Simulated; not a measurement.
# I6Sn2Cs2, a composed functional: a self-consistent calculation at fixed positions

Program: an electronic-structure code (development build), plane waves with its own PAW datasets. The cell matches entry 4117958 of the Crystallography Open Database, at 1.028 times its volume per atom.

## Input

Lengths are in Å, energies in eV and positions fractional. Keys for the starting density, mixing and convergence are left out.

```yaml
crystal:
  lattice:
    - [8.79903139, 0.0, 0.0]
    - [0.0, 8.79903139, 0.0]
    - [0.0, 0.0, 6.24819843]
  atoms:
    - { symbol: I, position: [0.0, 0.0, 0.0] }
    - { symbol: I, position: [0.5, 0.5, 0.0] }
    - { symbol: I, position: [0.7763, 0.2763, 0.5] }
    - { symbol: I, position: [0.7237, 0.7763, 0.5] }
    - { symbol: I, position: [0.2237, 0.7237, 0.5] }
    - { symbol: I, position: [0.2763, 0.2237, 0.5] }
    - { symbol: Sn, position: [0.0, 0.0, 0.5] }
    - { symbol: Sn, position: [0.5, 0.5, 0.5] }
    - { symbol: Cs, position: [0.5, 0.0, 0.0] }
    - { symbol: Cs, position: [0.0, 0.5, 0.0] }
kpoints:
  mp_grid: { grid: [2, 2, 3], shift: [0.0, 0.0, 0.5] }
magnetization:
  spin_polarized: false
scf:
  occupations: { method: methfessel_paxton, width: 0.0295 }
  lower_state_search: "off"
hamiltonian:
  pseudopotentials: { kind: paw }
  xc: { exchange: { rpw86: 0.5, slater: 0.5 }, correlation: vwn5 }
basis:
  ecutwfc: 420
```

## Result

- Free energy: -68266.2239 eV per cell, -6826.6224 eV per atom (its zero depends on the PAW datasets)
- Energy extrapolated to zero smearing: -68266.2239 eV per cell
- Valence electrons: 148
- k-points at the start of the run: 6
- Spin: not polarised

Electrons near each atom are the smooth valence density's integral over a sphere (radii in Å: I 1.40, Sn 1.40, Cs 1.40). The spheres may overlap, only waves up to 11 Å⁻¹ are summed, and the values aren't ionic charges.

| Atom | Electrons |
|---|---|
| I 1 | 15.11 |
| I 2 | 15.11 |
| I 3 | 15.11 |
| I 4 | 15.11 |
| I 5 | 15.11 |
| I 6 | 15.11 |
| Sn 7 | 12.01 |
| Sn 8 | 12.01 |
| Cs 9 | 6.65 |
| Cs 10 | 6.65 |

Long-wave Fourier components of the smooth valence density, as its integral over the cell times exp(-iG·r), in electrons:

| h k l | d, Å | Re | Im |
|---|---|---|---|
| 0 0 1 | 6.248 | -40.3 | 0.00 |
| 1 1 0 | 6.222 | 38.6 | 0.00 |
| 1 -1 0 | 6.222 | 38.6 | 0.00 |
| 1 1 1 | 4.409 | -3.24 | 0.00 |
| 1 1 -1 | 4.409 | -3.24 | 0.00 |
| 1 -1 1 | 4.409 | -3.24 | 0.00 |
| 1 -1 -1 | 4.409 | -3.24 | 0.00 |
| 0 2 0 | 4.399 | 7.52 | 0.00 |
| 2 0 0 | 4.399 | 7.52 | 0.00 |
| 1 2 0 | 3.935 | -15.8 | 0.00 |
| 1 -2 0 | 3.935 | 15.8 | 0.00 |
| 2 1 0 | 3.935 | 15.8 | 0.00 |
| 2 -1 0 | 3.935 | -15.8 | 0.00 |
| 0 2 1 | 3.597 | 57.0 | 0.00 |

This state isn't known to be the ground state.
